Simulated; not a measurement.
# Cd2Rh3O8, r2SCAN: a self-consistent calculation at fixed positions

Program: an electronic-structure code (development build), plane waves with its own PAW datasets. The cell is a crystal's, with a point defect. It was generated, and needn't be a real material.

## Input

Lengths are in Å, energies in eV and positions fractional. Keys for the starting density, mixing and convergence are left out.

```yaml
crystal:
  lattice:
    - [-0.00502, 4.392775, 4.456533]
    - [4.458386, -0.009498, 4.461011]
    - [4.502334, 4.441201, -0.053445]
  atoms:
    - { symbol: Cd, position: [0.998743, 0.013889, 0.992564] }
    - { symbol: Cd, position: [0.24148, 0.24731, 0.24492] }
    - { symbol: Rh, position: [0.613758, 0.616661, 0.620799] }
    - { symbol: Rh, position: [0.13504, 0.62467, 0.622342] }
    - { symbol: Rh, position: [0.619687, 0.609623, 0.142127] }
    - { symbol: O, position: [0.394905, 0.391079, 0.389755] }
    - { symbol: O, position: [0.41622, 0.859351, 0.851135] }
    - { symbol: O, position: [0.395116, 0.396866, 0.818482] }
    - { symbol: O, position: [0.869282, 0.419266, 0.861501] }
    - { symbol: O, position: [0.826605, 0.402249, 0.390332] }
    - { symbol: O, position: [0.854225, 0.859632, 0.867222] }
    - { symbol: O, position: [0.409214, 0.827633, 0.370953] }
    - { symbol: O, position: [0.844486, 0.868697, 0.421297] }
kpoints:
  mp_grid: { grid: [4, 4, 4], shift: [0.0, 0.0, 0.0] }
magnetization:
  spin_polarized: false
scf:
  occupations: { method: tetrahedron }
  lower_state_search: "off"
hamiltonian:
  pseudopotentials: { kind: paw }
  xc: r2scan
basis:
  ecutwfc: 500
```

## Result

- Free energy: -40319.0601 eV per cell, -3101.4662 eV per atom (its zero depends on the PAW datasets)
- Valence electrons: 139
- k-points at the start of the run: 36
- Spin: not polarised

Electrons near each atom are the smooth valence density's integral over a sphere (radii in Å: Cd 1.40, Rh 1.40, O 0.95). The spheres may overlap, only waves up to 11 Å⁻¹ are summed, and the values aren't ionic charges.

| Atom | Electrons |
|---|---|
| Cd 1 | 18.81 |
| Cd 2 | 18.69 |
| Rh 3 | 16.37 |
| Rh 4 | 16.16 |
| Rh 5 | 16.33 |
| O 6 | 5.56 |
| O 7 | 5.53 |
| O 8 | 5.61 |
| O 9 | 5.63 |
| O 10 | 5.62 |
| O 11 | 5.51 |
| O 12 | 5.69 |
| O 13 | 5.50 |

Long-wave Fourier components of the smooth valence density, as its integral over the cell times exp(-iG·r), in electrons:

| h k l | d, Å | Re | Im |
|---|---|---|---|
| 0 0 1 | 5.210 | 1.73 | -3.52 |
| 0 1 0 | 5.142 | -18.6 | 14.6 |
| 1 0 0 | 5.134 | 0.99 | -3.15 |
| 1 1 1 | 5.127 | -0.59 | 3.89 |
| 1 1 0 | 4.485 | 3.36 | -15.7 |
| 0 1 1 | 4.482 | 2.31 | -14.4 |
| 1 0 1 | 4.421 | 4.70 | 12.6 |
| 1 0 -1 | 3.188 | 18.6 | -1.49 |
| 0 1 -1 | 3.169 | 40.0 | -3.50 |
| 1 1 2 | 3.162 | 18.2 | 1.37 |
| 1 2 1 | 3.154 | 39.9 | -1.57 |
| 1 -1 0 | 3.134 | 39.7 | 3.18 |
| 2 1 1 | 3.128 | 18.0 | 0.44 |
| 1 1 -1 | 2.721 | 19.7 | -20.0 |

This state isn't known to be the ground state.
